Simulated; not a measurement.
# SnAuCd2Se4, a composed functional: a self-consistent calculation at fixed positions

Program: an electronic-structure code (development build), plane waves with its own PAW datasets. The cell is a known structure type with other elements put in, at an estimated volume, with no exact symmetry. It was generated, and needn't be a real material.

## Input

Lengths are in Å, energies in eV and positions fractional. Keys for the starting density, mixing and convergence are left out.

```yaml
crystal:
  lattice:
    - [-3.54832943, 3.68565655, 3.21114716]
    - [3.70591377, -3.82073363, 3.55090527]
    - [3.63674521, 3.90914842, -3.36796141]
  atoms:
    - { symbol: Sn, position: [0.500295, 0.492779, 0.006262] }
    - { symbol: Au, position: [0.002216, 0.002292, 0.998365] }
    - { symbol: Cd, position: [0.493737, 0.999978, 0.480443] }
    - { symbol: Cd, position: [0.000617, 0.511451, 0.511994] }
    - { symbol: Se, position: [0.561337, 0.550633, 0.643612] }
    - { symbol: Se, position: [0.425729, 0.086519, 0.985915] }
    - { symbol: Se, position: [0.898292, 0.894194, 0.329685] }
    - { symbol: Se, position: [0.106519, 0.418208, 0.016751] }
kpoints:
  mp_grid: { grid: [4, 4, 4], shift: [0.5, 0.5, 0.5] }
magnetization:
  spin_polarized: false
scf:
  occupations: { method: gaussian, width: 0.0105 }
  lower_state_search: "off"
hamiltonian:
  pseudopotentials: { kind: paw }
  xc: { exchange: { slater: 0.29, rpbe: 0.71 }, correlation: pbe }
basis:
  ecutwfc: 420
```

## Result

- Free energy: -57179.8447 eV per cell, -7147.4806 eV per atom (its zero depends on the PAW datasets)
- Energy extrapolated to zero smearing: -57179.8447 eV per cell
- Valence electrons: 137
- k-points at the start of the run: 32
- Spin: not polarised

Electrons near each atom are the smooth valence density's integral over a sphere (radii in Å: Sn 1.40, Au 1.40, Cd 1.40, Se 1.40). The spheres may overlap, only waves up to 11 Å⁻¹ are summed, and the values aren't ionic charges.

| Atom | Electrons |
|---|---|
| Sn 1 | 12.73 |
| Au 2 | 18.03 |
| Cd 3 | 18.50 |
| Cd 4 | 18.52 |
| Se 5 | 14.99 |
| Se 6 | 15.16 |
| Se 7 | 15.11 |
| Se 8 | 15.29 |

Long-wave Fourier components of the smooth valence density, as its integral over the cell times exp(-iG·r), in electrons:

| h k l | d, Å | Re | Im |
|---|---|---|---|
| 0 0 1 | 5.341 | 5.47 | -2.61 |
| 1 -1 0 | 5.209 | 8.00 | -2.55 |
| 0 1 -1 | 5.151 | 3.64 | -2.30 |
| 0 1 0 | 5.093 | 2.32 | -0.60 |
| 1 0 0 | 4.943 | 1.56 | -2.28 |
| 1 0 -1 | 4.851 | 3.00 | -3.29 |
| 1 -1 1 | 3.794 | 31.6 | 2.05 |
| 1 -1 -1 | 3.667 | 26.1 | 3.52 |
| 1 1 -1 | 3.376 | 4.40 | -3.45 |
| 1 -2 1 | 3.063 | 0.35 | -29.8 |
| 0 1 -2 | 3.058 | 3.46 | -42.3 |
| 1 0 1 | 3.023 | 6.58 | -31.2 |
| 0 1 1 | 3.022 | 8.88 | -33.9 |
| 1 -2 0 | 3.017 | -0.17 | -29.1 |

This state isn't known to be the ground state.
